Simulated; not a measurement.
# Mg3Ag3Gd3, r2SCAN: a self-consistent calculation at fixed positions

Program: an electronic-structure code (development build), plane waves with its own PAW datasets. The cell is a known structure type with other elements put in, then strained and with its atoms displaced. It was generated, and needn't be a real material.

## Input

Lengths are in Å, energies in eV and positions fractional. Keys for the starting density, mixing and convergence are left out.

```yaml
crystal:
  lattice:
    - [3.797897, 6.49447, -0.176179]
    - [-3.887606, 6.546264, -0.026008]
    - [-0.081948, -0.063701, 4.052815]
  atoms:
    - { symbol: Mg, position: [0.757279, 0.245522, 0.452672] }
    - { symbol: Mg, position: [0.204298, 0.029031, 0.493969] }
    - { symbol: Mg, position: [0.005264, 0.738623, 0.497999] }
    - { symbol: Ag, position: [0.997189, 0.998278, 0.998268] }
    - { symbol: Ag, position: [0.327278, 0.345376, 0.506572] }
    - { symbol: Ag, position: [0.643335, 0.661949, 0.455628] }
    - { symbol: Gd, position: [0.381804, 0.590496, 0.982352] }
    - { symbol: Gd, position: [0.615863, 0.981334, 0.994658] }
    - { symbol: Gd, position: [0.028213, 0.411871, 0.980211] }
kpoints:
  mp_grid: { grid: [3, 3, 5], shift: [0.5, 0.5, 0.0] }
magnetization:
  spin_polarized: false
scf:
  occupations: { method: fermi_dirac }
  lower_state_search: standard
hamiltonian:
  pseudopotentials: { kind: paw }
  xc: r2scan
basis:
  ecutwfc: 500
```

## Result

- Free energy: -56607.3417 eV per cell, -6289.7046 eV per atom (its zero depends on the PAW datasets)
- Energy extrapolated to zero smearing: -56607.1225 eV per cell
- Valence electrons: 141
- k-points at the start of the run: 23
- Spin: not polarised

Electrons near each atom are the smooth valence density's integral over a sphere (radii in Å: Mg 1.40, Ag 1.40, Gd 1.40). The spheres may overlap, only waves up to 11 Å⁻¹ are summed, and the values aren't ionic charges.

| Atom | Electrons |
|---|---|
| Mg 1 | 9.02 |
| Mg 2 | 9.06 |
| Mg 3 | 9.11 |
| Ag 4 | 18.32 |
| Ag 5 | 18.30 |
| Ag 6 | 18.18 |
| Gd 7 | 15.90 |
| Gd 8 | 15.84 |
| Gd 9 | 15.90 |

Long-wave Fourier components of the smooth valence density, as its integral over the cell times exp(-iG·r), in electrons:

| h k l | d, Å | Re | Im |
|---|---|---|---|
| 0 1 0 | 6.660 | -4.03 | 1.01 |
| 1 0 0 | 6.575 | 2.78 | -4.34 |
| 1 1 0 | 6.518 | 1.04 | 5.36 |
| 0 0 1 | 4.049 | 0.52 | -2.65 |
| 1 -1 0 | 3.840 | 24.2 | 19.2 |
| 1 2 0 | 3.806 | 20.0 | 6.09 |
| 2 1 0 | 3.758 | 19.1 | -6.44 |
| 1 0 -1 | 3.528 | 6.52 | -2.00 |
| 1 1 -1 | 3.489 | 12.6 | 6.74 |
| 0 1 1 | 3.489 | 15.2 | 2.39 |
| 0 1 -1 | 3.432 | 11.9 | 3.26 |
| 1 1 1 | 3.392 | 3.92 | 3.73 |
| 1 0 1 | 3.373 | 18.8 | 2.32 |
| 0 2 0 | 3.330 | 15.7 | -0.85 |

This state isn't known to be the ground state.
